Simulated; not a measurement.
# PbBa, r2SCAN: a self-consistent calculation at fixed positions

Program: an electronic-structure code (development build), plane waves with its own PAW datasets. The cell is a known structure type with other elements put in, at an estimated volume. It was generated, and needn't be a real material.

## Input

Lengths are in Å, energies in eV and positions fractional. Keys for the starting density, mixing and convergence are left out.

```yaml
crystal:
  lattice:
    - [0.0, 3.342883, 3.342883]
    - [3.342883, 0.0, 3.342883]
    - [3.342883, 3.342883, 0.0]
  atoms:
    - { symbol: Pb, position: [0.0, 0.0, 0.0] }
    - { symbol: Ba, position: [0.5, 0.5, 0.5] }
kpoints:
  mp_grid: { grid: [5, 5, 5], shift: [0.0, 0.0, 0.0] }
magnetization:
  spin_polarized: false
scf:
  occupations: { method: gaussian, width: 0.122 }
  lower_state_search: "off"
hamiltonian:
  pseudopotentials: { kind: paw }
  xc: r2scan
basis:
  ecutwfc: 500
```

## Result

- Free energy: -17885.4970 eV per cell, -8942.7485 eV per atom (its zero depends on the PAW datasets)
- Energy extrapolated to zero smearing: -17885.4754 eV per cell
- Valence electrons: 24
- k-points at the start of the run: 10
- Spin: not polarised

Electrons near each atom are the smooth valence density's integral over a sphere (radii in Å: Pb 1.40, Ba 1.40). The spheres may overlap, only waves up to 11 Å⁻¹ are summed, and the values aren't ionic charges.

| Atom | Electrons |
|---|---|
| Pb 1 | 12.16 |
| Ba 2 | 7.44 |

Long-wave Fourier components of the smooth valence density, as its integral over the cell times exp(-iG·r), in electrons:

| h k l | d, Å | Re | Im |
|---|---|---|---|
| 0 0 1 | 3.860 | 4.41 | 0.00 |
| 0 1 0 | 3.860 | 4.41 | 0.00 |
| 1 0 0 | 3.860 | 4.41 | 0.00 |
| 1 1 1 | 3.860 | 4.41 | 0.00 |
| 0 1 1 | 3.343 | 12.4 | 0.00 |
| 1 0 1 | 3.343 | 12.4 | 0.00 |
| 1 1 0 | 3.343 | 12.4 | 0.00 |
| 1 1 2 | 2.364 | 7.47 | 0.00 |
| 1 2 1 | 2.364 | 7.47 | 0.00 |
| 1 -1 0 | 2.364 | 7.47 | 0.00 |
| 2 1 1 | 2.364 | 7.47 | 0.00 |
| 0 1 -1 | 2.364 | 7.47 | 0.00 |
| 1 0 -1 | 2.364 | 7.47 | 0.00 |
| 0 1 2 | 2.016 | 3.26 | 0.00 |

This state isn't known to be the ground state.
